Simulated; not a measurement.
# Mo3B10Y2Ir4, PBE: a self-consistent calculation at fixed positions

Program: an electronic-structure code (development build), plane waves with its own PAW datasets. The cell is a stack of two films. It was generated, and needn't be a real material.

## Input

Lengths are in Å, energies in eV and positions fractional. Keys for the starting density, mixing and convergence are left out.

```yaml
crystal:
  lattice:
    - [3.351223, 0.02595, -0.076346]
    - [0.026011, 3.371042, 0.006395]
    - [-0.411943, 0.034423, 18.843324]
  atoms:
    - { symbol: Mo, position: [0.316422, 0.456517, 0.059646] }
    - { symbol: Mo, position: [0.821396, 0.463548, 0.172354] }
    - { symbol: Mo, position: [0.336555, 0.448263, 0.29004] }
    - { symbol: B, position: [0.816527, 0.966837, 0.097851] }
    - { symbol: B, position: [0.327293, 0.981183, 0.211314] }
    - { symbol: B, position: [0.817654, 0.946693, 0.328412] }
    - { symbol: B, position: [0.822175, 0.982321, 0.017313] }
    - { symbol: B, position: [0.326101, 0.969848, 0.134361] }
    - { symbol: B, position: [0.834817, 0.951264, 0.250888] }
    - { symbol: "Y", position: [0.959655, 0.576807, 0.476114] }
    - { symbol: "Y", position: [0.458015, 0.026595, 0.780675] }
    - { symbol: Ir, position: [0.960939, 0.0577, 0.628914] }
    - { symbol: Ir, position: [0.460091, 0.542795, 0.931998] }
    - { symbol: Ir, position: [0.468261, 0.544536, 0.628481] }
    - { symbol: Ir, position: [0.974061, 0.038889, 0.931866] }
    - { symbol: B, position: [0.464532, 0.050861, 0.550932] }
    - { symbol: B, position: [0.956117, 0.536453, 0.853942] }
    - { symbol: B, position: [0.495924, 0.052347, 0.399398] }
    - { symbol: B, position: [0.956328, 0.551541, 0.698329] }
kpoints:
  mp_grid: { grid: [5, 5, 1], shift: [0.0, 0.5, 0.0] }
magnetization:
  spin_polarized: false
scf:
  occupations: { method: fermi_dirac }
  lower_state_search: "off"
hamiltonian:
  pseudopotentials: { kind: paw }
  xc: pbe
basis:
  ecutwfc: 420
```

## Result

- Free energy: -71857.7220 eV per cell, -3781.9854 eV per atom (its zero depends on the PAW datasets)
- Energy extrapolated to zero smearing: -71857.5425 eV per cell
- Valence electrons: 162
- k-points at the start of the run: 13
- Spin: not polarised

Electrons near each atom are the smooth valence density's integral over a sphere (radii in Å: Mo 1.40, B 1.15, Y 1.40, Ir 1.40). The spheres may overlap, only waves up to 11 Å⁻¹ are summed, and the values aren't ionic charges.

| Atom | Electrons |
|---|---|
| Mo 1 | 13.14 |
| Mo 2 | 13.31 |
| Mo 3 | 12.87 |
| B 4 | 3.75 |
| B 5 | 3.77 |
| B 6 | 3.30 |
| B 7 | 4.11 |
| B 8 | 3.85 |
| B 9 | 3.73 |
| Y 10 | 8.96 |
| Y 11 | 8.98 |
| Ir 12 | 17.08 |
| Ir 13 | 16.98 |
| Ir 14 | 17.09 |
| Ir 15 | 17.33 |
| B 16 | 3.00 |
| B 17 | 2.99 |
| B 18 | 2.62 |
| B 19 | 3.25 |

Long-wave Fourier components of the smooth valence density, as its integral over the cell times exp(-iG·r), in electrons:

| h k l | d, Å | Re | Im |
|---|---|---|---|
| 0 0 1 | 18.829 | 16.9 | 8.25 |
| 0 0 2 | 9.415 | 7.28 | -17.4 |
| 0 0 3 | 6.276 | 19.0 | 35.0 |
| 0 0 4 | 4.707 | -17.8 | 16.5 |
| 0 0 5 | 3.766 | -3.86 | -4.53 |
| 0 1 0 | 3.371 | -14.8 | -3.95 |
| 1 0 0 | 3.348 | -2.84 | -4.45 |
| 1 0 -1 | 3.322 | -2.56 | -2.12 |
| 0 1 1 | 3.320 | -5.13 | 11.5 |
| 0 1 -1 | 3.316 | 0.21 | -17.6 |
| 1 0 1 | 3.272 | -4.09 | -5.11 |
| 1 0 -2 | 3.200 | 3.07 | 1.03 |
| 0 1 2 | 3.178 | -5.81 | 9.99 |
| 0 1 -2 | 3.169 | -0.19 | -2.73 |

This state isn't known to be the ground state.
